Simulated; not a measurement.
# SeLu, Hartree-Fock: a self-consistent calculation at fixed positions

Program: an electronic-structure code (development build), plane waves with its own PAW datasets. The cell matches entry 1538176 of the Crystallography Open Database, at 1.032 times its volume per atom.

## Input

Lengths are in Å, energies in eV and positions fractional. Keys for the starting density, mixing and convergence are left out.

```yaml
crystal:
  lattice:
    - [0.0, 2.817424, 2.817424]
    - [2.817424, 0.0, 2.817424]
    - [2.817424, 2.817424, 0.0]
  atoms:
    - { symbol: Se, position: [0.5, 0.5, 0.5] }
    - { symbol: Lu, position: [0.0, 0.0, 0.0] }
kpoints:
  mp_grid: { grid: [3, 3, 3], shift: [0, 0, 0] }
magnetization:
  spin_polarized: false
scf:
  occupations: { method: fermi_dirac, width: 0.064 }
hamiltonian:
  pseudopotentials: { kind: paw }
  xc: hf
basis:
  ecutwfc: 420
```

## Result

The hybrid ran on the mesh above. Its free energy and density were then corrected to a 6×6×6 mesh, by adding the change that a PBE run showed between the two meshes.

- Free energy: -20040.8098 eV per cell, -10020.4049 eV per atom (its zero depends on the PAW datasets)
- Valence electrons: 41
- k-points at the start of the run: 4
- Spin: not polarised

Electrons near each atom are the smooth valence density's integral over a sphere (radii in Å: Se 1.40, Lu 1.40). The spheres may overlap, only waves up to 11 Å⁻¹ are summed, and the values aren't ionic charges.

| Atom | Electrons |
|---|---|
| Se 1 | 15.34 |
| Lu 2 | 22.77 |

Long-wave Fourier components of the smooth valence density, as its integral over the cell times exp(-iG·r), in electrons:

| h k l | d, Å | Re | Im |
|---|---|---|---|
| 0 0 1 | 3.253 | 6.38 | 0.00 |
| 0 1 0 | 3.253 | 6.38 | 0.00 |
| 1 0 0 | 3.253 | 6.38 | 0.00 |
| 1 1 1 | 3.253 | 6.38 | 0.00 |
| 0 1 1 | 2.817 | 26.9 | 0.00 |
| 1 0 1 | 2.817 | 26.9 | 0.00 |
| 1 1 0 | 2.817 | 26.9 | 0.00 |
| 0 1 -1 | 1.992 | 20.3 | 0.00 |
| 1 0 -1 | 1.992 | 20.3 | 0.00 |
| 1 1 2 | 1.992 | 20.3 | 0.00 |
| 1 2 1 | 1.992 | 20.3 | 0.00 |
| 1 -1 0 | 1.992 | 20.3 | 0.00 |
| 2 1 1 | 1.992 | 20.3 | 0.00 |
| 0 1 2 | 1.699 | 3.94 | 0.00 |

This state isn't known to be the ground state.
